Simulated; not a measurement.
# Ir2Lu2In4Bi4Ce2Au2, a composed functional: a self-consistent calculation at fixed positions

Program: an electronic-structure code (development build), plane waves with its own PAW datasets. The cell is a stack of two films. It was generated, and needn't be a real material.

## Input

Lengths are in Å, energies in eV and positions fractional. Keys for the starting density, mixing and convergence are left out.

```yaml
crystal:
  lattice:
    - [4.799844, 0.000301, -0.000323]
    - [0.000301, 4.798528, 0.0002]
    - [-0.001188, 0.000736, 17.675559]
  atoms:
    - { symbol: Ir, position: [0.050592, 0.610056, 0.156826] }
    - { symbol: Ir, position: [0.59452, 0.089298, 0.358045] }
    - { symbol: Lu, position: [0.568102, 0.116061, 0.166841] }
    - { symbol: Lu, position: [0.072076, 0.599089, 0.381075] }
    - { symbol: In, position: [0.515887, 0.568276, 0.051535] }
    - { symbol: In, position: [0.059981, 0.07583, 0.260841] }
    - { symbol: In, position: [0.104407, 0.154892, 0.041604] }
    - { symbol: In, position: [0.561158, 0.564812, 0.249441] }
    - { symbol: Bi, position: [0.259073, 0.552975, 0.672973] }
    - { symbol: Bi, position: [0.746254, 0.094402, 0.875668] }
    - { symbol: Ce, position: [0.775442, 0.03892, 0.646883] }
    - { symbol: Ce, position: [0.217686, 0.623714, 0.904983] }
    - { symbol: Bi, position: [0.702446, 0.619408, 0.489172] }
    - { symbol: Bi, position: [0.276241, 0.107359, 0.503993] }
    - { symbol: Au, position: [0.727987, 0.577634, 0.766985] }
    - { symbol: Au, position: [0.274601, 0.088081, 0.783185] }
kpoints:
  mp_grid: { grid: [4, 4, 1], shift: [0.5, 0.5, 0.5] }
magnetization:
  spin_polarized: false
scf:
  occupations: { method: fermi_dirac, width: 0.0141 }
  lower_state_search: standard
hamiltonian:
  pseudopotentials: { kind: paw }
  xc: { exchange: r2scan, correlation: pbe }
basis:
  ecutwfc: 500
```

## Result

- Free energy: -164963.2165 eV per cell, -10310.2010 eV per atom (its zero depends on the PAW datasets)
- Energy extrapolated to zero smearing: -164963.2104 eV per cell
- Valence electrons: 258
- k-points at the start of the run: 8
- Spin: not polarised

Electrons near each atom are the smooth valence density's integral over a sphere (radii in Å: Ir 1.40, Lu 1.40, In 1.40, Bi 1.40, Ce 1.40, Au 1.40). The spheres may overlap, only waves up to 11 Å⁻¹ are summed, and the values aren't ionic charges.

| Atom | Electrons |
|---|---|
| Ir 1 | 15.73 |
| Ir 2 | 15.71 |
| Lu 3 | 22.95 |
| Lu 4 | 22.86 |
| In 5 | 11.53 |
| In 6 | 11.55 |
| In 7 | 11.43 |
| In 8 | 11.58 |
| Bi 9 | 12.91 |
| Bi 10 | 12.90 |
| Ce 11 | 9.24 |
| Ce 12 | 9.28 |
| Bi 13 | 12.98 |
| Bi 14 | 12.87 |
| Au 15 | 17.89 |
| Au 16 | 17.89 |

Long-wave Fourier components of the smooth valence density, as its integral over the cell times exp(-iG·r), in electrons:

| h k l | d, Å | Re | Im |
|---|---|---|---|
| 0 0 1 | 17.676 | -0.70 | -22.5 |
| 0 0 2 | 8.838 | -36.7 | 6.58 |
| 0 0 3 | 5.892 | -23.0 | -33.1 |
| 1 0 0 | 4.800 | -8.48 | -2.42 |
| 0 1 0 | 4.798 | -3.38 | -4.36 |
| 1 0 -1 | 4.632 | -9.98 | 0.68 |
| 1 0 1 | 4.632 | -3.01 | 0.04 |
| 0 1 1 | 4.631 | 3.87 | -12.7 |
| 0 1 -1 | 4.631 | 9.16 | -12.0 |
| 0 0 4 | 4.419 | -5.87 | 8.11 |
| 1 0 -2 | 4.218 | 8.86 | -23.1 |
| 1 0 2 | 4.218 | 4.86 | 5.21 |
| 0 1 2 | 4.217 | -12.3 | 5.05 |
| 0 1 -2 | 4.217 | 1.64 | 2.79 |

This state isn't known to be the ground state.
